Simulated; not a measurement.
# F6PdZn, PBE +U with spin-orbit coupling: a self-consistent calculation at fixed positions

Program: an electronic-structure code (development build), plane waves with its own PAW datasets. The cell matches entry 1537400 of the Crystallography Open Database, at 0.991 times its volume per atom.

## Input

Lengths are in Å, energies in eV and positions fractional. Keys for the starting density, mixing and convergence are left out.

```yaml
crystal:
  lattice:
    - [2.467515, 4.273855, 0.0]
    - [-2.467515, 4.273855, 0.0]
    - [0.0, -2.849237, 4.549529]
  atoms:
    - { symbol: F, position: [0.244, 0.624, 0.775] }
    - { symbol: F, position: [0.907, 0.244, 0.775] }
    - { symbol: F, position: [0.624, 0.907, 0.775] }
    - { symbol: F, position: [0.756, 0.376, 0.225] }
    - { symbol: F, position: [0.093, 0.756, 0.225] }
    - { symbol: F, position: [0.376, 0.093, 0.225] }
    - { symbol: Pd, position: [0.0, 0.0, 0.0], spin: 1, spin_axis: [0.0, -0.53077, 0.84751] }
    - { symbol: Zn, position: [0.5, 0.5, 0.5] }
kpoints:
  mp_grid: { grid: [5, 5, 4], shift: [0.0, 0.0, 0.0] }
magnetization:
  noncollinear: true
  spin_orbit: true
scf:
  occupations: { method: fermi_dirac, width: 0.0417 }
hamiltonian:
  pseudopotentials: { kind: paw_fr }
  xc: pbe
  hubbard:
    projectors: all-electron-ortho-atomic
    sites: [{ species: Pd, l: d, u: 1.96, j: 0.52 }]
basis:
  ecutwfc: 420
```

## Result

- Free energy: -15139.4242 eV per cell, -1892.4280 eV per atom (its zero depends on the PAW datasets)
- Energy extrapolated to zero smearing: -15139.4242 eV per cell
- Valence electrons: 72
- k-points at the start of the run: 51
- Spin: spinor wavefunctions, with every site's spin moment under 0.01 μB

Electrons near each atom are the smooth valence density's integral over a sphere (radii in Å: F 0.96, Pd 1.40, Zn 1.40). The spheres may overlap, only waves up to 11 Å⁻¹ are summed, and the values aren't ionic charges.

| Atom | Electrons |
|---|---|
| F 1 | 6.75 |
| F 2 | 6.75 |
| F 3 | 6.75 |
| F 4 | 6.75 |
| F 5 | 6.75 |
| F 6 | 6.75 |
| Pd 7 | 18.91 |
| Zn 8 | 11.32 |

Eigenvalues of the Hubbard occupation matrices (spin and orbital together):

- Pd 7 4d: 0.48 0.48 0.48 0.48 0.98 0.98 0.98 0.98 0.98 0.98

Long-wave Fourier components of the smooth valence density, as its integral over the cell times exp(-iG·r), in electrons:

| h k l | d, Å | Re | Im |
|---|---|---|---|
| 0 0 1 | 4.550 | 10.4 | 0.00 |
| 0 1 0 | 4.079 | 6.08 | 0.00 |
| 1 0 0 | 4.079 | 6.08 | 0.00 |
| 1 1 -1 | 4.079 | 6.08 | 0.00 |
| 0 1 -1 | 3.622 | 25.0 | 0.00 |
| 1 0 -1 | 3.622 | 25.0 | 0.00 |
| 1 1 0 | 3.622 | 25.0 | 0.00 |
| 0 1 1 | 2.667 | 15.7 | 0.00 |
| 1 0 1 | 2.667 | 15.7 | 0.00 |
| 1 1 -2 | 2.667 | 15.7 | 0.00 |
| 1 -1 0 | 2.467 | 3.09 | 0.00 |
| 1 2 -1 | 2.467 | 3.09 | 0.00 |
| 2 1 -1 | 2.467 | 3.09 | 0.00 |
| 0 1 -2 | 2.300 | 0.94 | 0.00 |

This state isn't known to be the ground state.
